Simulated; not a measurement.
# Li4O8Ga4, PBE: a self-consistent calculation at fixed positions

Program: an electronic-structure code (development build), plane waves with its own PAW datasets. The cell is strained, with displaced atoms. It was generated, and needn't be a real material.

## Input

Lengths are in Å, energies in eV and positions fractional. Keys for the starting density, mixing and convergence are left out.

```yaml
crystal:
  lattice:
    - [5.495316, -0.134034, 0.009033]
    - [-0.158182, 6.365343, 0.111486]
    - [0.00838, 0.087637, 4.938353]
  atoms:
    - { symbol: Li, position: [0.414236, 0.106231, 0.504884] }
    - { symbol: Li, position: [0.578661, 0.892935, 0.989537] }
    - { symbol: Li, position: [0.069965, 0.591042, 0.996406] }
    - { symbol: Li, position: [0.86889, 0.361181, 0.475441] }
    - { symbol: O, position: [0.020591, 0.091271, 0.366666] }
    - { symbol: O, position: [0.926526, 0.901553, 0.847487] }
    - { symbol: O, position: [0.430241, 0.601883, 0.809967] }
    - { symbol: O, position: [0.530569, 0.403506, 0.358991] }
    - { symbol: Ga, position: [0.06467, 0.154277, 0.007974] }
    - { symbol: Ga, position: [0.930007, 0.897852, 0.525994] }
    - { symbol: Ga, position: [0.448546, 0.640246, 0.47669] }
    - { symbol: Ga, position: [0.624105, 0.36741, 0.989242] }
    - { symbol: O, position: [0.448838, 0.128293, 0.888385] }
    - { symbol: O, position: [0.568828, 0.855296, 0.384414] }
    - { symbol: O, position: [0.092941, 0.602237, 0.403928] }
    - { symbol: O, position: [0.877323, 0.358003, 0.891348] }
kpoints:
  mp_grid: { grid: [4, 3, 4], shift: [0.5, 0.5, 0.0] }
magnetization:
  spin_polarized: false
scf:
  occupations: { method: fermi_dirac }
  lower_state_search: "off"
hamiltonian:
  pseudopotentials: { kind: paw }
  xc: pbe
basis:
  ecutwfc: 420
```

## Result

- Free energy: -20492.3060 eV per cell, -1280.7691 eV per atom (its zero depends on the PAW datasets)
- Energy extrapolated to zero smearing: -20492.3060 eV per cell
- Valence electrons: 112
- k-points at the start of the run: 24
- Spin: not polarised

Electrons near each atom are the smooth valence density's integral over a sphere (radii in Å: Li 1.40, O 0.95, Ga 1.40). The spheres may overlap, only waves up to 11 Å⁻¹ are summed, and the values aren't ionic charges.

| Atom | Electrons |
|---|---|
| Li 1 | 3.43 |
| Li 2 | 3.88 |
| Li 3 | 3.32 |
| Li 4 | 3.52 |
| O 5 | 6.06 |
| O 6 | 5.90 |
| O 7 | 5.81 |
| O 8 | 5.81 |
| Ga 9 | 12.98 |
| Ga 10 | 14.84 |
| Ga 11 | 15.25 |
| Ga 12 | 14.47 |
| O 13 | 5.70 |
| O 14 | 5.96 |
| O 15 | 5.62 |
| O 16 | 6.12 |

Long-wave Fourier components of the smooth valence density, as the integral over the cell of the density times exp(-iG·r), in electrons:

| h k l | d, Å | Re | Im |
|---|---|---|---|
| 0 1 0 | 6.357 | 0.23 | -2.89 |
| 1 0 0 | 5.490 | -0.47 | 7.09 |
| 0 0 1 | 4.936 | -2.01 | 1.76 |
| 1 -1 0 | 4.260 | 18.4 | 5.66 |
| 1 1 0 | 4.057 | 26.3 | -4.08 |
| 0 1 1 | 3.967 | -1.43 | -27.1 |
| 0 1 -1 | 3.833 | -0.76 | -30.7 |
| 1 0 1 | 3.679 | 0.20 | 5.10 |
| 1 0 -1 | 3.662 | 5.13 | 3.28 |
| 1 -1 -1 | 3.258 | -10.2 | -12.1 |
| 1 -1 1 | 3.193 | -3.59 | -11.9 |
| 0 2 0 | 3.178 | 3.54 | 0.57 |
| 1 1 1 | 3.175 | -6.32 | -8.67 |
| 1 1 -1 | 3.095 | 0.76 | -11.0 |

This state isn't known to be the ground state.
